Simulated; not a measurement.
# H2Nb, PBE: a self-consistent calculation at fixed positions

Program: an electronic-structure code (development build), plane waves with its own PAW datasets. The cell is a known structure type with other elements put in, then strained and with its atoms displaced. It was generated, and needn't be a real material.

## Input

Lengths are in Å, energies in eV and positions fractional. Keys for the starting density, mixing and convergence are left out.

```yaml
crystal:
  lattice:
    - [-1.759733, 1.741036, 2.243569]
    - [1.690009, -1.748571, 2.194628]
    - [1.713642, 1.70248, -2.249499]
  atoms:
    - { symbol: H, position: [0.783754, 0.250716, 0.528333] }
    - { symbol: H, position: [0.286801, 0.733849, 0.520278] }
    - { symbol: Nb, position: [0.991799, 0.995694, 0.986019] }
kpoints:
  mp_grid: { grid: [7, 7, 7], shift: [0.5, 0.0, 0.5] }
magnetization:
  spin_polarized: false
scf:
  occupations: { method: fermi_dirac, width: 0.0927 }
  lower_state_search: "off"
hamiltonian:
  pseudopotentials: { kind: paw }
  xc: pbe
basis:
  ecutwfc: 420
```

## Result

- Free energy: -4584.5341 eV per cell, -1528.1780 eV per atom (its zero depends on the PAW datasets)
- Energy extrapolated to zero smearing: -4584.5140 eV per cell
- Valence electrons: 15
- k-points at the start of the run: 172
- Spin: not polarised

Electrons near each atom are the smooth valence density's integral over a sphere (radii in Å: H 0.66, Nb 1.40). The spheres may overlap, only waves up to 11 Å⁻¹ are summed, and the values aren't ionic charges.

| Atom | Electrons |
|---|---|
| H 1 | 0.72 |
| H 2 | 0.72 |
| Nb 3 | 11.33 |

Long-wave Fourier components of the smooth valence density, as its integral over the cell times exp(-iG·r), in electrons:

| h k l | d, Å | Re | Im |
|---|---|---|---|
| 1 0 -1 | 2.742 | 6.09 | -0.22 |
| 0 1 -1 | 2.725 | 6.02 | -0.38 |
| 1 0 0 | 2.714 | 5.94 | 0.33 |
| 0 1 0 | 2.659 | 5.72 | 0.15 |
| 1 -1 0 | 2.453 | 4.15 | 0.45 |
| 0 0 1 | 2.388 | 3.92 | 0.62 |
| 1 1 -1 | 2.218 | 3.46 | -0.02 |
| 1 -1 1 | 1.721 | 3.30 | -0.01 |
| 1 -1 -1 | 1.701 | 3.27 | -0.25 |
| 2 0 -1 | 1.662 | 3.10 | -0.17 |
| 1 1 -2 | 1.646 | 3.05 | -0.14 |
| 0 2 -1 | 1.629 | 2.94 | 0.09 |
| 1 1 0 | 1.605 | 2.84 | 0.06 |
| 2 -1 0 | 1.471 | 1.73 | 0.09 |

This state isn't known to be the ground state.
